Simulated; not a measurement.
# Tb4Ag4Ga4, BLYP: a self-consistent calculation at fixed positions

Program: an electronic-structure code (development build), plane waves with its own PAW datasets. The cell is a known structure type with other elements put in, at an estimated volume. It was generated, and needn't be a real material.

## Input

Lengths are in Å, energies in eV and positions fractional. Keys for the starting density, mixing and convergence are left out.

```yaml
crystal:
  lattice:
    - [7.155872, 0.0, 0.0]
    - [0.0, 4.570739, 0.0]
    - [0.0, 0.0, 7.918527]
  atoms:
    - { symbol: Tb, position: [0.975, 0.25, 0.697] }
    - { symbol: Tb, position: [0.525, 0.75, 0.197] }
    - { symbol: Tb, position: [0.475, 0.25, 0.803] }
    - { symbol: Tb, position: [0.025, 0.75, 0.303] }
    - { symbol: Ag, position: [0.215, 0.25, 0.107] }
    - { symbol: Ag, position: [0.285, 0.75, 0.607] }
    - { symbol: Ag, position: [0.715, 0.25, 0.393] }
    - { symbol: Ag, position: [0.785, 0.75, 0.893] }
    - { symbol: Ga, position: [0.327, 0.25, 0.415] }
    - { symbol: Ga, position: [0.173, 0.75, 0.915] }
    - { symbol: Ga, position: [0.827, 0.25, 0.085] }
    - { symbol: Ga, position: [0.673, 0.75, 0.585] }
kpoints:
  mp_grid: { grid: [3, 4, 3], shift: [0.5, 0.0, 0.0] }
magnetization:
  spin_polarized: false
scf:
  occupations: { method: fermi_dirac, width: 0.0413 }
  lower_state_search: "off"
hamiltonian:
  pseudopotentials: { kind: paw }
  xc: blyp
basis:
  ecutwfc: 420
```

## Result

- Free energy: -85440.3731 eV per cell, -7120.0311 eV per atom (its zero depends on the PAW datasets)
- Energy extrapolated to zero smearing: -85440.1660 eV per cell
- Valence electrons: 204
- k-points at the start of the run: 12
- Spin: not polarised

Electrons near each atom are the smooth valence density's integral over a sphere (radii in Å: Tb 1.40, Ag 1.40, Ga 1.40). The spheres may overlap, only waves up to 11 Å⁻¹ are summed, and the values aren't ionic charges.

| Atom | Electrons |
|---|---|
| Tb 1 | 16.88 |
| Tb 2 | 16.88 |
| Tb 3 | 16.88 |
| Tb 4 | 16.88 |
| Ag 5 | 18.24 |
| Ag 6 | 18.24 |
| Ag 7 | 18.24 |
| Ag 8 | 18.24 |
| Ga 9 | 12.10 |
| Ga 10 | 12.10 |
| Ga 11 | 12.10 |
| Ga 12 | 12.10 |

Long-wave Fourier components of the smooth valence density, as the integral over the cell of the density times exp(-iG·r), in electrons:

| h k l | d, Å | Re | Im |
|---|---|---|---|
| 1 0 1 | 5.309 | 9.18 | 0.00 |
| 1 0 -1 | 5.309 | 9.18 | 0.00 |
| 0 0 2 | 3.959 | -10.4 | 0.00 |
| 0 1 1 | 3.959 | -5.74 | 0.00 |
| 0 1 -1 | 3.959 | 5.74 | 0.00 |
| 2 0 0 | 3.578 | -24.0 | 0.00 |
| 1 0 2 | 3.464 | -17.5 | 0.00 |
| 1 0 -2 | 3.464 | 17.5 | 0.00 |
| 1 1 1 | 3.464 | -15.1 | 0.00 |
| 1 1 -1 | 3.464 | -15.1 | 0.00 |
| 1 -1 1 | 3.464 | 15.1 | 0.00 |
| 1 -1 -1 | 3.464 | 15.1 | 0.00 |
| 2 0 1 | 3.260 | -12.6 | 0.00 |
| 2 0 -1 | 3.260 | 12.6 | 0.00 |

A later search on this cell and these settings reached a state 50 meV per atom lower, so the state above isn't the ground state. Spin polarisation was switched off, and a magnetic state may lie much lower.
